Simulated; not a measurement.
# Bi2O4HoBr, PBE: a self-consistent calculation at fixed positions

Program: an electronic-structure code (development build), plane waves with its own PAW datasets. The cell is strained, with displaced atoms. It was generated, and needn't be a real material.

## Input

Lengths are in Å, energies in eV and positions fractional. Keys for the starting density, mixing and convergence are left out.

```yaml
crystal:
  lattice:
    - [3.716894, 0.032656, 0.018784]
    - [0.032656, 3.683991, -0.003448]
    - [0.044426, -0.008155, 8.846755]
  atoms:
    - { symbol: Bi, position: [0.492835, 0.554835, 0.720879] }
    - { symbol: Bi, position: [0.561554, 0.464373, 0.28741] }
    - { symbol: O, position: [0.516502, 0.976323, 0.846427] }
    - { symbol: O, position: [0.991072, 0.535, 0.856071] }
    - { symbol: O, position: [0.488645, 0.969248, 0.185818] }
    - { symbol: O, position: [0.980554, 0.490587, 0.168758] }
    - { symbol: Ho, position: [0.992208, 0.021363, 0.990635] }
    - { symbol: Br, position: [0.022866, 0.961182, 0.508601] }
kpoints:
  mp_grid: { grid: [5, 5, 2], shift: [0.5, 0.5, 0.0] }
magnetization:
  spin_polarized: false
scf:
  occupations: { method: cold, width: 0.0123 }
  lower_state_search: "off"
hamiltonian:
  pseudopotentials: { kind: paw }
  xc: pbe
basis:
  ecutwfc: 420
```

## Result

- Free energy: -41164.1197 eV per cell, -5145.5150 eV per atom (its zero depends on the PAW datasets)
- Energy extrapolated to zero smearing: -41164.1194 eV per cell
- Valence electrons: 82
- k-points at the start of the run: 26
- Spin: not polarised

Electrons near each atom are the smooth valence density's integral over a sphere (radii in Å: Bi 1.40, O 0.95, Ho 1.40, Br 1.40). The spheres may overlap, only waves up to 11 Å⁻¹ are summed, and the values aren't ionic charges.

| Atom | Electrons |
|---|---|
| Bi 1 | 13.07 |
| Bi 2 | 13.32 |
| O 3 | 5.86 |
| O 4 | 5.79 |
| O 5 | 5.78 |
| O 6 | 5.83 |
| Ho 7 | 19.16 |
| Br 8 | 6.17 |

Long-wave Fourier components of the smooth valence density, as its integral over the cell times exp(-iG·r), in electrons:

| h k l | d, Å | Re | Im |
|---|---|---|---|
| 0 0 1 | 8.846 | 19.7 | 0.51 |
| 0 0 2 | 4.423 | -7.89 | 4.23 |
| 1 0 0 | 3.716 | 1.04 | 4.36 |
| 0 1 0 | 3.684 | 0.91 | 2.45 |
| 1 0 1 | 3.439 | 18.8 | 1.59 |
| 1 0 -1 | 3.414 | 12.4 | 0.70 |
| 0 1 -1 | 3.403 | 19.6 | -2.87 |
| 0 1 1 | 3.398 | 8.58 | -0.27 |
| 0 0 3 | 2.949 | 2.45 | 6.83 |
| 1 0 2 | 2.860 | 28.0 | -1.83 |
| 0 1 -2 | 2.833 | 26.2 | -3.78 |
| 1 0 -2 | 2.831 | 31.5 | -2.48 |
| 0 1 2 | 2.828 | 27.7 | -1.86 |
| 1 1 0 | 2.640 | 11.4 | -5.23 |

This state isn't known to be the ground state.
